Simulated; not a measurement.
# Pt2La2, a composed functional +U: a self-consistent calculation at fixed positions

Program: an electronic-structure code (development build), plane waves with its own PAW datasets. The cell is a known structure type with other elements put in, at an estimated volume. It was generated, and needn't be a real material.

## Input

Lengths are in Å, energies in eV and positions fractional. Keys for the starting density, mixing and convergence are left out.

```yaml
crystal:
  lattice:
    - [3.973806, 0.0, 0.0]
    - [1.986903, -5.54788, 0.0]
    - [0.0, 0.0, -4.620419]
  atoms:
    - { symbol: Pt, position: [0.414, 0.172, 0.75] }
    - { symbol: Pt, position: [0.586, 0.828, 0.25] }
    - { symbol: La, position: [0.1362, 0.7276, 0.75] }
    - { symbol: La, position: [0.8638, 0.2724, 0.25] }
kpoints:
  mp_grid: { grid: [5, 3, 4], shift: [0.0, 0.0, 0.0] }
magnetization:
  spin_polarized: false
scf:
  occupations: { method: fermi_dirac, width: 0.0195 }
  lower_state_search: "off"
hamiltonian:
  pseudopotentials: { kind: paw }
  xc:
    exchange: { pbe: { weight: 1.0, kappa: 0.555, mu: 0.2184 } }
    correlation: { pbe: { weight: 1.0, beta: 0.054 } }
  hubbard:
    projectors: all-electron-ortho-atomic
    sites: [{ species: La, l: f, u_eff: 6.12 }]
basis:
  ecutwfc: 420
```

## Result

- Free energy: -37536.0287 eV per cell, -9384.0072 eV per atom (its zero depends on the PAW datasets)
- Energy extrapolated to zero smearing: -37536.0262 eV per cell
- Valence electrons: 58
- k-points at the start of the run: 24
- Spin: not polarised

Electrons near each atom are the smooth valence density's integral over a sphere (radii in Å: Pt 1.40, La 1.40). The spheres may overlap, only waves up to 11 Å⁻¹ are summed, and the values aren't ionic charges.

| Atom | Electrons |
|---|---|
| Pt 1 | 17.01 |
| Pt 2 | 17.01 |
| La 3 | 8.21 |
| La 4 | 8.21 |

Eigenvalues of the Hubbard occupation matrices (for one spin):

- La 3 4f: 0.00 0.01 0.01 0.01 0.01 0.01 0.01
- La 4 4f: 0.00 0.01 0.01 0.01 0.01 0.01 0.01

Long-wave Fourier components of the smooth valence density, as its integral over the cell times exp(-iG·r), in electrons:

| h k l | d, Å | Re | Im |
|---|---|---|---|
| 0 1 0 | 5.548 | 12.3 | 0.00 |
| 1 0 0 | 3.741 | -15.0 | 0.00 |
| 1 1 0 | 3.741 | -15.0 | 0.00 |
| 0 1 1 | 3.550 | 12.0 | 0.00 |
| 0 1 -1 | 3.550 | -12.0 | 0.00 |
| 1 0 1 | 2.908 | 16.6 | 0.00 |
| 1 0 -1 | 2.908 | -16.6 | 0.00 |
| 1 1 1 | 2.908 | -16.6 | 0.00 |
| 1 1 -1 | 2.908 | 16.6 | 0.00 |
| 0 2 0 | 2.774 | -18.0 | 0.00 |
| 1 2 0 | 2.707 | -4.44 | 0.00 |
| 1 -1 0 | 2.707 | -4.44 | 0.00 |
| 0 2 1 | 2.378 | 15.1 | 0.00 |
| 0 2 -1 | 2.378 | -15.1 | 0.00 |

This state isn't known to be the ground state.
